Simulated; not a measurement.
# Zn6Se6, PBE: a self-consistent calculation at fixed positions

Program: an electronic-structure code (development build), plane waves with its own PAW datasets. The cell is a slab in vacuum. It was generated, and needn't be a real material.

## Input

Lengths are in Å, energies in eV and positions fractional. Keys for the starting density, mixing and convergence are left out.

```yaml
crystal:
  lattice:
    - [3.935024, 0.0, 0.0]
    - [1.626283, 7.301077, 0.0]
    - [0.0, 0.0, 21.649033]
  atoms:
    - { symbol: Zn, position: [0.566908, 0.191478, 0.11796] }
    - { symbol: Zn, position: [0.919936, 0.46009, 0.254548] }
    - { symbol: Zn, position: [0.246703, 0.661321, 0.398413] }
    - { symbol: Zn, position: [0.857258, 0.649817, 0.085911] }
    - { symbol: Zn, position: [0.227253, 0.872191, 0.216156] }
    - { symbol: Zn, position: [0.548759, 0.118068, 0.37928] }
    - { symbol: Se, position: [0.467293, 0.458402, 0.059397] }
    - { symbol: Se, position: [0.791787, 0.730187, 0.208381] }
    - { symbol: Se, position: [0.159928, 0.984316, 0.339763] }
    - { symbol: Se, position: [0.738579, 0.936727, 0.028319] }
    - { symbol: Se, position: [0.146847, 0.185612, 0.191535] }
    - { symbol: Se, position: [0.373304, 0.42994, 0.325574] }
kpoints:
  mp_grid: { grid: [5, 3, 1], shift: [0.5, 0.5, 0.0] }
magnetization:
  spin_polarized: false
scf:
  occupations: { method: fermi_dirac }
  lower_state_search: "off"
hamiltonian:
  pseudopotentials: { kind: paw }
  xc: pbe
basis:
  ecutwfc: 420
```

## Result

- Free energy: -52730.7930 eV per cell, -4394.2328 eV per atom (its zero depends on the PAW datasets)
- Energy extrapolated to zero smearing: -52730.7294 eV per cell
- Valence electrons: 168
- k-points at the start of the run: 8
- Spin: not polarised

Electrons near each atom are the smooth valence density's integral over a sphere (radii in Å: Zn 1.40, Se 1.40). The spheres may overlap, only waves up to 11 Å⁻¹ are summed, and the values aren't ionic charges.

| Atom | Electrons |
|---|---|
| Zn 1 | 11.31 |
| Zn 2 | 11.51 |
| Zn 3 | 11.04 |
| Zn 4 | 11.24 |
| Zn 5 | 11.63 |
| Zn 6 | 11.30 |
| Se 7 | 15.05 |
| Se 8 | 15.41 |
| Se 9 | 15.13 |
| Se 10 | 14.75 |
| Se 11 | 15.18 |
| Se 12 | 15.16 |

Long-wave Fourier components of the smooth valence density, as its integral over the cell times exp(-iG·r), in electrons:

| h k l | d, Å | Re | Im |
|---|---|---|---|
| 0 0 1 | 21.649 | 27.6 | -119 |
| 0 0 2 | 10.825 | -26.2 | -10.6 |
| 0 1 0 | 7.301 | 1.35 | 3.90 |
| 0 0 3 | 7.216 | 23.0 | -22.1 |
| 0 1 1 | 6.918 | -2.15 | 3.02 |
| 0 1 -1 | 6.918 | -1.75 | 2.32 |
| 0 1 2 | 6.053 | 1.51 | 8.90 |
| 0 1 -2 | 6.053 | -0.19 | -0.70 |
| 0 0 4 | 5.412 | -11.3 | -18.2 |
| 0 1 3 | 5.132 | -4.35 | 1.06 |
| 0 1 -3 | 5.132 | 1.92 | -2.21 |
| 0 1 4 | 4.348 | -12.8 | 34.4 |
| 0 1 -4 | 4.348 | 3.48 | -1.51 |
| 0 0 5 | 4.330 | 24.0 | -7.66 |

This state isn't known to be the ground state.
